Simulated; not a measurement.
# ThBa2Cu2S5, PBE with spin-orbit coupling: a self-consistent calculation at fixed positions

Program: an electronic-structure code (development build), plane waves with its own PAW datasets. The cell is strained, with displaced atoms. It was generated, and needn't be a real material.

## Input

Lengths are in Å, energies in eV and positions fractional. Keys for the starting density, mixing and convergence are left out.

```yaml
crystal:
  lattice:
    - [-0.03411, 4.061899, 0.110869]
    - [6.821254, -2.087144, -0.163142]
    - [-2.58861, 1.826597, -8.450594]
  atoms:
    - { symbol: Th, position: [0.0513, 0.016847, 0.996201] }
    - { symbol: Ba, position: [0.155578, 0.649276, 0.294572] }
    - { symbol: Ba, position: [0.762356, 0.347209, 0.702556] }
    - { symbol: Cu, position: [0.545286, 0.805499, 0.67867] }
    - { symbol: Cu, position: [0.437203, 0.19834, 0.318707] }
    - { symbol: S, position: [0.146441, 0.989853, 0.688145] }
    - { symbol: S, position: [0.767052, 0.009235, 0.323328] }
    - { symbol: S, position: [0.415022, 0.728165, 0.918647] }
    - { symbol: S, position: [0.71122, 0.308762, 0.041493] }
    - { symbol: S, position: [0.479152, 0.508795, 0.52988] }
kpoints:
  mp_grid: { grid: [5, 3, 2], shift: [0.5, 0.5, 0.5] }
magnetization:
  noncollinear: true
  spin_orbit: true
scf:
  occupations: { method: fermi_dirac, width: 0.0468 }
hamiltonian:
  pseudopotentials: { kind: paw_fr }
  xc: pbe
basis:
  ecutwfc: 420
```

## Result

- Free energy: -42991.4058 eV per cell, -4299.1406 eV per atom (its zero depends on the PAW datasets)
- Energy extrapolated to zero smearing: -42991.4058 eV per cell
- Valence electrons: 100
- k-points at the start of the run: 15
- Spin: spinor wavefunctions, with every site's spin moment under 0.01 μB

Electrons near each atom are the smooth valence density's integral over a sphere (radii in Å: Th 1.40, Ba 1.40, Cu 1.40, S 1.32). The spheres may overlap, only waves up to 11 Å⁻¹ are summed, and the values aren't ionic charges.

| Atom | Electrons |
|---|---|
| Th 1 | 8.56 |
| Ba 2 | 7.37 |
| Ba 3 | 7.44 |
| Cu 4 | 18.89 |
| Cu 5 | 18.51 |
| S 6 | 5.46 |
| S 7 | 5.41 |
| S 8 | 5.45 |
| S 9 | 5.41 |
| S 10 | 5.60 |

Long-wave Fourier components of the smooth valence density, as the integral over the cell of the density times exp(-iG·r), in electrons:

| h k l | d, Å | Re | Im |
|---|---|---|---|
| 0 0 1 | 8.536 | -10.1 | 2.59 |
| 0 1 0 | 6.542 | 14.5 | -0.62 |
| 0 1 -1 | 6.059 | 27.5 | -1.40 |
| 0 1 1 | 4.615 | -19.8 | -1.19 |
| 0 0 2 | 4.268 | -19.6 | 0.13 |
| 0 1 -2 | 4.133 | -20.1 | -3.25 |
| 1 0 0 | 3.858 | -26.7 | -0.61 |
| 1 -1 1 | 3.837 | -22.8 | 0.41 |
| 1 -1 0 | 3.786 | -2.14 | -0.93 |
| 1 0 1 | 3.647 | 5.91 | -2.34 |
| 1 0 -1 | 3.398 | 24.7 | 2.84 |
| 0 2 -1 | 3.381 | 29.2 | 0.01 |
| 0 2 0 | 3.271 | -17.7 | 0.54 |
| 1 -1 2 | 3.270 | 23.9 | 1.12 |

This state isn't known to be the ground state.
